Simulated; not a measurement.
# Rb4O4, BLYP: a self-consistent calculation at fixed positions

Program: an electronic-structure code (development build), plane waves with its own PAW datasets. The cell is strained, with displaced atoms. It was generated, and needn't be a real material.

## Input

Lengths are in Å, energies in eV and positions fractional. Keys for the starting density, mixing and convergence are left out.

```yaml
crystal:
  lattice:
    - [-2.098543, 3.529947, 2.982038]
    - [4.165721, -0.021448, 5.967416]
    - [2.052393, 3.496589, -2.974996]
  atoms:
    - { symbol: Rb, position: [0.246476, 0.995229, 0.254785] }
    - { symbol: Rb, position: [0.756497, 0.512373, 0.745807] }
    - { symbol: Rb, position: [0.746316, 0.002454, 0.756511] }
    - { symbol: Rb, position: [0.256493, 0.491882, 0.253263] }
    - { symbol: O, position: [0.212734, 0.175714, 0.80281] }
    - { symbol: O, position: [0.683076, 0.672516, 0.308851] }
    - { symbol: O, position: [0.331663, 0.321621, 0.696922] }
    - { symbol: O, position: [0.819876, 0.813304, 0.191383] }
kpoints:
  mp_grid: { grid: [4, 3, 4], shift: [0.0, 0.5, 0.5] }
magnetization:
  spin_polarized: false
scf:
  occupations: { method: fermi_dirac }
  lower_state_search: "off"
hamiltonian:
  pseudopotentials: { kind: paw }
  xc: blyp
basis:
  ecutwfc: 420
```

## Result

- Free energy: -15394.2366 eV per cell, -1924.2796 eV per atom (its zero depends on the PAW datasets)
- Energy extrapolated to zero smearing: -15394.2366 eV per cell
- Valence electrons: 60
- k-points at the start of the run: 24
- Spin: not polarised

Electrons near each atom are the smooth valence density's integral over a sphere (radii in Å: Rb 1.40, O 0.95). The spheres may overlap, only waves up to 11 Å⁻¹ are summed, and the values aren't ionic charges.

| Atom | Electrons |
|---|---|
| Rb 1 | 7.51 |
| Rb 2 | 7.52 |
| Rb 3 | 7.52 |
| Rb 4 | 7.52 |
| O 5 | 5.58 |
| O 6 | 5.54 |
| O 7 | 5.58 |
| O 8 | 5.54 |

Long-wave Fourier components of the smooth valence density, as its integral over the cell times exp(-iG·r), in electrons:

| h k l | d, Å | Re | Im |
|---|---|---|---|
| 0 1 0 | 6.829 | -0.37 | 0.38 |
| 1 0 0 | 4.921 | -1.34 | -0.14 |
| 0 0 1 | 4.862 | -0.24 | 0.13 |
| 1 1 0 | 4.551 | -14.8 | 0.77 |
| 0 1 -1 | 4.542 | -14.3 | -0.43 |
| 1 -1 0 | 3.599 | 20.2 | -2.01 |
| 1 1 -1 | 3.583 | 0.63 | 1.91 |
| 0 1 1 | 3.558 | 19.6 | 0.52 |
| 1 0 1 | 3.513 | -0.71 | -0.92 |
| 0 2 0 | 3.415 | 7.64 | -0.75 |
| 1 0 -1 | 3.407 | 5.63 | 1.20 |
| 0 2 -1 | 3.202 | -1.53 | 0.04 |
| 1 2 0 | 3.192 | 2.03 | 0.12 |
| 1 -1 1 | 3.136 | 0.72 | -0.23 |

This state isn't known to be the ground state.
